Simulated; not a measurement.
# RbH, PBE: a self-consistent calculation at fixed positions

Program: an electronic-structure code (development build), plane waves with its own PAW datasets. The cell is a known structure type with other elements put in, then strained and with its atoms displaced. It was generated, and needn't be a real material.

## Input

Lengths are in Å, energies in eV and positions fractional. Keys for the starting density, mixing and convergence are left out.

```yaml
crystal:
  lattice:
    - [0.125922, 2.981086, 2.996672]
    - [3.036302, 0.0507, 3.071894]
    - [3.05507, 3.075075, 0.031932]
  atoms:
    - { symbol: Rb, position: [0.996924, 0.984814, 0.003746] }
    - { symbol: H, position: [0.477901, 0.51488, 0.510264] }
kpoints:
  mp_grid: { grid: [5, 5, 5], shift: [0.0, 0.0, 0.0] }
magnetization:
  spin_polarized: false
scf:
  occupations: { method: fermi_dirac }
  lower_state_search: "off"
hamiltonian:
  pseudopotentials: { kind: paw }
  xc: pbe
basis:
  ecutwfc: 420
```

## Result

- Free energy: -3283.5309 eV per cell, -1641.7654 eV per atom (its zero depends on the PAW datasets)
- Energy extrapolated to zero smearing: -3283.5309 eV per cell
- Valence electrons: 10
- k-points at the start of the run: 63
- Spin: not polarised

Electrons near each atom are the smooth valence density's integral over a sphere (radii in Å: Rb 1.40, H 0.66). The spheres may overlap, only waves up to 11 Å⁻¹ are summed, and the values aren't ionic charges.

| Atom | Electrons |
|---|---|
| Rb 1 | 7.46 |
| H 2 | 0.60 |

Long-wave Fourier components of the smooth valence density, as its integral over the cell times exp(-iG·r), in electrons:

| h k l | d, Å | Re | Im |
|---|---|---|---|
| 1 1 1 | 3.545 | 4.03 | 0.47 |
| 0 0 1 | 3.495 | 4.00 | -0.06 |
| 0 1 0 | 3.465 | 3.95 | 0.55 |
| 1 0 0 | 3.351 | 3.84 | -0.03 |
| 1 1 0 | 3.017 | 5.06 | 0.52 |
| 1 0 1 | 3.000 | 5.05 | 0.05 |
| 0 1 1 | 2.979 | 4.99 | 0.16 |
| 1 1 2 | 2.167 | 2.80 | 0.11 |
| 1 2 1 | 2.159 | 2.74 | 0.36 |
| 0 1 -1 | 2.144 | 2.72 | 0.25 |
| 2 1 1 | 2.111 | 2.61 | 0.29 |
| 1 0 -1 | 2.082 | 2.52 | 0.18 |
| 1 -1 0 | 2.064 | 2.46 | -0.05 |
| 1 2 2 | 1.840 | 1.02 | 0.29 |

This state isn't known to be the ground state.
